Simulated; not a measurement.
# NdCe5, PBE: a self-consistent calculation at fixed positions

Program: an electronic-structure code (development build), plane waves with its own PAW datasets. The cell is a known structure type with other elements put in, at an estimated volume. It was generated, and needn't be a real material.

## Input

Lengths are in Å, energies in eV and positions fractional. Keys for the starting density, mixing and convergence are left out.

```yaml
crystal:
  lattice:
    - [0.0, 4.516928, 4.516928]
    - [4.516928, 0.0, 4.516928]
    - [4.516928, 4.516928, 0.0]
  atoms:
    - { symbol: Nd, position: [0.0, 0.0, 0.0] }
    - { symbol: Ce, position: [0.625, 0.625, 0.625] }
    - { symbol: Ce, position: [0.125, 0.625, 0.625] }
    - { symbol: Ce, position: [0.625, 0.625, 0.125] }
    - { symbol: Ce, position: [0.625, 0.125, 0.625] }
    - { symbol: Ce, position: [0.25, 0.25, 0.25] }
kpoints:
  mp_grid: { grid: [4, 4, 4], shift: [0.0, 0.0, 0.0] }
magnetization:
  spin_polarized: false
scf:
  occupations: { method: fermi_dirac, width: 0.0502 }
  lower_state_search: "off"
hamiltonian:
  pseudopotentials: { kind: paw }
  xc: pbe
basis:
  ecutwfc: 420
```

## Result

- Free energy: -40205.9816 eV per cell, -6700.9969 eV per atom (its zero depends on the PAW datasets)
- Energy extrapolated to zero smearing: -40205.7973 eV per cell
- Valence electrons: 74
- k-points at the start of the run: 8
- Spin: not polarised

Electrons near each atom are the smooth valence density's integral over a sphere (radii in Å: Nd 1.40, Ce 1.40). The spheres may overlap, only waves up to 11 Å⁻¹ are summed, and the values aren't ionic charges.

| Atom | Electrons |
|---|---|
| Nd 1 | 11.53 |
| Ce 2 | 9.60 |
| Ce 3 | 9.60 |
| Ce 4 | 9.60 |
| Ce 5 | 9.60 |
| Ce 6 | 9.32 |

Long-wave Fourier components of the smooth valence density, as its integral over the cell times exp(-iG·r), in electrons:

| h k l | d, Å | Re | Im |
|---|---|---|---|
| 0 0 1 | 5.216 | -1.57 | 3.63 |
| 0 1 0 | 5.216 | -1.57 | 3.63 |
| 1 0 0 | 5.216 | -1.57 | 3.63 |
| 1 1 1 | 5.216 | -1.57 | -3.63 |
| 0 1 1 | 4.517 | 2.06 | 0.00 |
| 1 0 1 | 4.517 | 2.06 | 0.00 |
| 1 1 0 | 4.517 | 2.06 | 0.00 |
| 1 2 1 | 3.194 | 12.2 | 0.00 |
| 2 1 1 | 3.194 | 12.2 | 0.00 |
| 0 1 -1 | 3.194 | 12.2 | 0.00 |
| 1 0 -1 | 3.194 | 12.2 | 0.00 |
| 1 1 2 | 3.194 | 12.2 | 0.00 |
| 1 -1 0 | 3.194 | 12.2 | 0.00 |
| 1 1 -1 | 2.724 | 11.0 | -9.05 |

This state isn't known to be the ground state.
